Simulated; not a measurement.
# K2OsCl6, a composed functional: a self-consistent calculation at fixed positions

Program: an electronic-structure code (development build), plane waves with its own PAW datasets. The cell is a known structure type with other elements put in, at an estimated volume. It was generated, and needn't be a real material.

## Input

Lengths are in Å, energies in eV and positions fractional. Keys for the starting density, mixing and convergence are left out.

```yaml
crystal:
  lattice:
    - [0.0, 4.945216, 4.945216]
    - [4.945216, 0.0, 4.945216]
    - [4.945216, 4.945216, 0.0]
  atoms:
    - { symbol: K, position: [0.25, 0.25, 0.25] }
    - { symbol: K, position: [0.75, 0.75, 0.75] }
    - { symbol: Os, position: [0.0, 0.0, 0.0] }
    - { symbol: Cl, position: [0.756, 0.244, 0.244] }
    - { symbol: Cl, position: [0.244, 0.756, 0.244] }
    - { symbol: Cl, position: [0.244, 0.756, 0.756] }
    - { symbol: Cl, position: [0.756, 0.244, 0.756] }
    - { symbol: Cl, position: [0.244, 0.244, 0.756] }
    - { symbol: Cl, position: [0.756, 0.756, 0.244] }
kpoints:
  mp_grid: { grid: [3, 3, 3], shift: [0.0, 0.0, 0.0] }
magnetization:
  spin_polarized: false
scf:
  occupations: { method: methfessel_paxton, width: 0.2663 }
  lower_state_search: "off"
hamiltonian:
  pseudopotentials: { kind: paw }
  xc:
    exchange: { pbe: { weight: 1.0, kappa: 0.762, mu: 0.1638 } }
    correlation: lyp
basis:
  ecutwfc: 420
```

## Result

- Free energy: -20754.7936 eV per cell, -2306.0882 eV per atom (its zero depends on the PAW datasets)
- Energy extrapolated to zero smearing: -20754.7722 eV per cell
- Valence electrons: 76
- k-points at the start of the run: 4
- Spin: not polarised

Electrons near each atom are the smooth valence density's integral over a sphere (radii in Å: K 1.40, Os 1.40, Cl 1.28). The spheres may overlap, only waves up to 11 Å⁻¹ are summed, and the values aren't ionic charges.

| Atom | Electrons |
|---|---|
| K 1 | 7.78 |
| K 2 | 7.78 |
| Os 3 | 14.61 |
| Cl 4 | 6.19 |
| Cl 5 | 6.19 |
| Cl 6 | 6.19 |
| Cl 7 | 6.19 |
| Cl 8 | 6.19 |
| Cl 9 | 6.19 |

Long-wave Fourier components of the smooth valence density, as its integral over the cell times exp(-iG·r), in electrons:

| h k l | d, Å | Re | Im |
|---|---|---|---|
| 0 0 1 | 5.710 | 14.6 | 0.00 |
| 0 1 0 | 5.710 | 14.6 | 0.00 |
| 1 0 0 | 5.710 | 14.6 | 0.00 |
| 1 1 1 | 5.710 | 14.6 | 0.00 |
| 0 1 1 | 4.945 | 9.69 | 0.00 |
| 1 0 1 | 4.945 | 9.69 | 0.00 |
| 1 1 0 | 4.945 | 9.69 | 0.00 |
| 0 1 -1 | 3.497 | 13.1 | 0.00 |
| 1 0 -1 | 3.497 | 13.1 | 0.00 |
| 1 1 2 | 3.497 | 13.1 | 0.00 |
| 1 2 1 | 3.497 | 13.1 | 0.00 |
| 1 -1 0 | 3.497 | 13.1 | 0.00 |
| 2 1 1 | 3.497 | 13.1 | 0.00 |
| 0 1 2 | 2.982 | 8.65 | 0.00 |

This state isn't known to be the ground state.
